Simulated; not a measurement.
# DyRu3B2, r2SCAN: a self-consistent calculation at fixed positions

Program: an electronic-structure code (development build), plane waves with its own PAW datasets. The cell is strained, with displaced atoms. It was generated, and needn't be a real material.

## Input

Lengths are in Å, energies in eV and positions fractional. Keys for the starting density, mixing and convergence are left out.

```yaml
crystal:
  lattice:
    - [5.539755, 0.070091, -0.000262]
    - [-2.709177, 4.691109, -0.022484]
    - [-0.000144, -0.014335, 3.034819]
  atoms:
    - { symbol: Dy, position: [0.917257, 0.96645, 0.981031] }
    - { symbol: Ru, position: [0.487202, 0.002096, 0.565168] }
    - { symbol: Ru, position: [0.514172, 0.486626, 0.478366] }
    - { symbol: Ru, position: [0.992256, 0.471512, 0.456622] }
    - { symbol: B, position: [0.355128, 0.688684, 0.006922] }
    - { symbol: B, position: [0.680338, 0.319859, 0.00453] }
kpoints:
  mp_grid: { grid: [4, 4, 6], shift: [0.0, 0.0, 0.5] }
magnetization:
  spin_polarized: false
scf:
  occupations: { method: fermi_dirac }
  lower_state_search: standard
hamiltonian:
  pseudopotentials: { kind: paw }
  xc: r2scan
basis:
  ecutwfc: 500
```

## Result

- Free energy: -28600.6946 eV per cell, -4766.7824 eV per atom (its zero depends on the PAW datasets)
- Energy extrapolated to zero smearing: -28600.5431 eV per cell
- Valence electrons: 74
- k-points at the start of the run: 48
- Spin: not polarised

Electrons near each atom are the smooth valence density's integral over a sphere (radii in Å: Dy 1.40, Ru 1.40, B 1.15). The spheres may overlap, only waves up to 11 Å⁻¹ are summed, and the values aren't ionic charges.

| Atom | Electrons |
|---|---|
| Dy 1 | 18.02 |
| Ru 2 | 15.73 |
| Ru 3 | 15.49 |
| Ru 4 | 15.49 |
| B 5 | 3.10 |
| B 6 | 3.39 |

Long-wave Fourier components of the smooth valence density, as the integral over the cell of the density times exp(-iG·r), in electrons:

| h k l | d, Å | Re | Im |
|---|---|---|---|
| 1 0 0 | 4.832 | -1.14 | 9.17 |
| 1 -1 0 | 4.726 | -0.08 | 3.40 |
| 0 1 0 | 4.725 | 1.34 | -0.13 |
| 0 0 1 | 3.035 | -12.6 | 1.36 |
| 2 -1 0 | 2.769 | 1.45 | 12.9 |
| 1 1 0 | 2.768 | 2.31 | 4.89 |
| 1 -2 0 | 2.708 | 4.86 | -0.29 |
| 1 0 -1 | 2.575 | 16.5 | 8.35 |
| 0 1 -1 | 2.564 | 19.0 | -3.46 |
| 1 0 1 | 2.564 | 16.0 | 1.87 |
| 1 -1 1 | 2.559 | 16.6 | 3.64 |
| 1 -1 -1 | 2.548 | 16.5 | 5.37 |
| 0 1 1 | 2.542 | 17.4 | 12.4 |
| 2 0 0 | 2.416 | 27.1 | 9.82 |

This state isn't known to be the ground state. Spin polarisation was switched off, and a magnetic state may lie much lower.
